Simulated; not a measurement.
# AlSnPt2, LDA: a self-consistent calculation at fixed positions

Program: an electronic-structure code (development build), plane waves with its own PAW datasets. The cell is a known structure type with other elements put in, then strained and with its atoms displaced. It was generated, and needn't be a real material.

## Input

Lengths are in Å, energies in eV and positions fractional. Keys for the starting density, mixing and convergence are left out.

```yaml
crystal:
  lattice:
    - [0.091889, 3.106609, 3.193554]
    - [3.113599, 0.030897, 3.254546]
    - [3.026857, 3.080858, 0.117639]
  atoms:
    - { symbol: Al, position: [0.456589, 0.544296, 0.484822] }
    - { symbol: Sn, position: [0.00092, 0.049995, 0.924384] }
    - { symbol: Pt, position: [0.233464, 0.247761, 0.186128] }
    - { symbol: Pt, position: [0.751921, 0.774353, 0.701961] }
kpoints:
  mp_grid: { grid: [5, 5, 5], shift: [0.0, 0.0, 0.5] }
magnetization:
  spin_polarized: false
scf:
  occupations: { method: fermi_dirac }
  lower_state_search: "off"
hamiltonian:
  pseudopotentials: { kind: paw }
  xc: lda
basis:
  ecutwfc: 420
```

## Result

- Free energy: -30883.7915 eV per cell, -7720.9479 eV per atom (its zero depends on the PAW datasets)
- Energy extrapolated to zero smearing: -30883.7753 eV per cell
- Valence electrons: 53
- k-points at the start of the run: 63
- Spin: not polarised

Electrons near each atom are the smooth valence density's integral over a sphere (radii in Å: Al 1.40, Sn 1.40, Pt 1.40). The spheres may overlap, only waves up to 11 Å⁻¹ are summed, and the values aren't ionic charges.

| Atom | Electrons |
|---|---|
| Al 1 | 2.55 |
| Sn 2 | 12.79 |
| Pt 3 | 17.40 |
| Pt 4 | 17.35 |

Long-wave Fourier components of the smooth valence density, as its integral over the cell times exp(-iG·r), in electrons:

| h k l | d, Å | Re | Im |
|---|---|---|---|
| 1 1 1 | 3.656 | 3.80 | -0.17 |
| 0 1 0 | 3.609 | 10.1 | -2.77 |
| 1 0 0 | 3.515 | 9.83 | -0.24 |
| 0 0 1 | 3.477 | 8.45 | 4.54 |
| 1 1 0 | 3.161 | -13.9 | -2.16 |
| 1 0 1 | 3.078 | -12.5 | -4.62 |
| 0 1 1 | 3.021 | -12.3 | -4.92 |
| 1 2 1 | 2.249 | 20.3 | 2.86 |
| 2 1 1 | 2.225 | 19.5 | 6.25 |
| 0 1 -1 | 2.186 | 17.5 | -10.1 |
| 1 1 2 | 2.157 | 15.5 | 12.2 |
| 1 -1 0 | 2.155 | 19.7 | 3.35 |
| 1 0 -1 | 2.123 | 18.3 | -6.84 |
| 2 2 1 | 1.935 | 8.80 | 0.36 |

This state isn't known to be the ground state.
